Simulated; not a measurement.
# ZnN2Cl2, PBE: a self-consistent calculation at fixed positions

Program: an electronic-structure code (development build), plane waves with its own PAW datasets. The cell is a known structure type with other elements put in, at an estimated volume. It was generated, and needn't be a real material.

## Input

Lengths are in Å, energies in eV and positions fractional. Keys for the starting density, mixing and convergence are left out.

```yaml
crystal:
  lattice:
    - [3.929987, 3.983212, 0.0]
    - [3.929987, -3.983212, 0.0]
    - [0.0, 0.0, -3.805317]
  atoms:
    - { symbol: Zn, position: [0.0, 0.0, 0.0] }
    - { symbol: "N", position: [0.25, 0.75, 0.0] }
    - { symbol: "N", position: [0.75, 0.25, 0.0] }
    - { symbol: Cl, position: [0.226, 0.226, 0.5] }
    - { symbol: Cl, position: [0.774, 0.774, 0.5] }
kpoints:
  mp_grid: { grid: [3, 3, 5], shift: [0.0, 0.0, 0.5] }
magnetization:
  spin_polarized: false
scf:
  occupations: { method: fermi_dirac }
  lower_state_search: "off"
hamiltonian:
  pseudopotentials: { kind: paw }
  xc: pbe
basis:
  ecutwfc: 420
```

## Result

- Free energy: -6235.5544 eV per cell, -1247.1109 eV per atom (its zero depends on the PAW datasets)
- Energy extrapolated to zero smearing: -6235.3234 eV per cell
- Valence electrons: 36
- k-points at the start of the run: 12
- Spin: not polarised

Electrons near each atom are the smooth valence density's integral over a sphere (radii in Å: Zn 1.40, N 1.02, Cl 1.28). The spheres may overlap, only waves up to 11 Å⁻¹ are summed, and the values aren't ionic charges.

| Atom | Electrons |
|---|---|
| Zn 1 | 11.40 |
| N 2 | 4.15 |
| N 3 | 4.15 |
| Cl 4 | 6.00 |
| Cl 5 | 6.00 |

Long-wave Fourier components of the smooth valence density, as its integral over the cell times exp(-iG·r), in electrons:

| h k l | d, Å | Re | Im |
|---|---|---|---|
| 0 1 0 | 5.595 | 12.1 | 0.00 |
| 1 0 0 | 5.595 | 12.1 | 0.00 |
| 1 -1 0 | 3.983 | 11.1 | 0.00 |
| 1 1 0 | 3.930 | 8.27 | 0.00 |
| 0 0 1 | 3.805 | 7.78 | 0.00 |
| 0 1 1 | 3.147 | 7.39 | 0.00 |
| 0 1 -1 | 3.147 | 7.39 | 0.00 |
| 1 0 1 | 3.147 | 7.39 | 0.00 |
| 1 0 -1 | 3.147 | 7.39 | 0.00 |
| 0 2 0 | 2.797 | -3.68 | 0.00 |
| 2 0 0 | 2.797 | -3.68 | 0.00 |
| 1 -1 1 | 2.752 | -3.84 | 0.00 |
| 1 -1 -1 | 2.752 | -3.84 | 0.00 |
| 1 1 1 | 2.734 | 19.5 | 0.00 |

This state isn't known to be the ground state.
